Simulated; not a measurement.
# Si2Cl8, a composed functional: a self-consistent calculation at fixed positions

Program: an electronic-structure code (development build), plane waves with its own PAW datasets. The cell is a known structure type with other elements put in, at an estimated volume. It was generated, and needn't be a real material.

## Input

Lengths are in Å, energies in eV and positions fractional. Keys for the starting density, mixing and convergence are left out.

```yaml
crystal:
  lattice:
    - [0.0, 5.102712, 0.0]
    - [2.538445, -2.551356, 5.12427]
    - [7.499397, 2.551356, -5.12427]
  atoms:
    - { symbol: Si, position: [0.25755, 0.75, 0.75] }
    - { symbol: Si, position: [0.74245, 0.25, 0.25] }
    - { symbol: Cl, position: [0.8758, 0.4295, 0.6879] }
    - { symbol: Cl, position: [0.1342, 0.0705, 0.8121] }
    - { symbol: Cl, position: [0.1242, 0.5705, 0.3121] }
    - { symbol: Cl, position: [0.8658, 0.9295, 0.1879] }
    - { symbol: Cl, position: [0.38, 0.6854, 0.9438] }
    - { symbol: Cl, position: [0.6384, 0.8146, 0.5562] }
    - { symbol: Cl, position: [0.62, 0.3146, 0.0562] }
    - { symbol: Cl, position: [0.3616, 0.1854, 0.4438] }
kpoints:
  mp_grid: { grid: [4, 3, 2], shift: [0.0, 0.5, 0.0] }
magnetization:
  spin_polarized: false
scf:
  occupations: { method: fermi_dirac }
  lower_state_search: "off"
hamiltonian:
  pseudopotentials: { kind: paw }
  xc: { exchange: r2scan, correlation: pbe }
basis:
  ecutwfc: 500
```

## Result

- Free energy: -9957.8481 eV per cell, -995.7848 eV per atom (its zero depends on the PAW datasets)
- Energy extrapolated to zero smearing: -9957.8481 eV per cell
- Valence electrons: 64
- k-points at the start of the run: 14
- Spin: not polarised

Electrons near each atom are the smooth valence density's integral over a sphere (radii in Å: Si 1.40, Cl 1.28). The spheres may overlap, only waves up to 11 Å⁻¹ are summed, and the values aren't ionic charges.

| Atom | Electrons |
|---|---|
| Si 1 | 3.20 |
| Si 2 | 3.20 |
| Cl 3 | 6.18 |
| Cl 4 | 6.18 |
| Cl 5 | 6.18 |
| Cl 6 | 6.18 |
| Cl 7 | 6.18 |
| Cl 8 | 6.18 |
| Cl 9 | 6.18 |
| Cl 10 | 6.18 |

Long-wave Fourier components of the smooth valence density, as its integral over the cell times exp(-iG·r), in electrons:

| h k l | d, Å | Re | Im |
|---|---|---|---|
| 0 1 -1 | 5.124 | 2.32 | 0.00 |
| 1 0 0 | 4.568 | -0.17 | 0.00 |
| 1 -1 1 | 4.568 | -0.17 | 0.00 |
| 0 1 1 | 4.518 | -2.78 | 0.00 |
| 0 0 2 | 4.497 | -2.77 | 0.00 |
| 1 0 1 | 4.443 | 2.88 | 0.00 |
| 1 -1 0 | 4.443 | -2.88 | 0.00 |
| 1 0 -1 | 3.782 | -3.69 | 0.00 |
| 1 -1 2 | 3.782 | 3.69 | 0.00 |
| 1 -1 -1 | 3.578 | -0.43 | 0.00 |
| 1 0 2 | 3.578 | -0.43 | 0.00 |
| 1 -2 1 | 3.049 | -0.76 | 0.00 |
| 1 1 0 | 3.049 | 0.76 | 0.00 |
| 1 -2 0 | 2.939 | 27.1 | 0.00 |

This state isn't known to be the ground state.
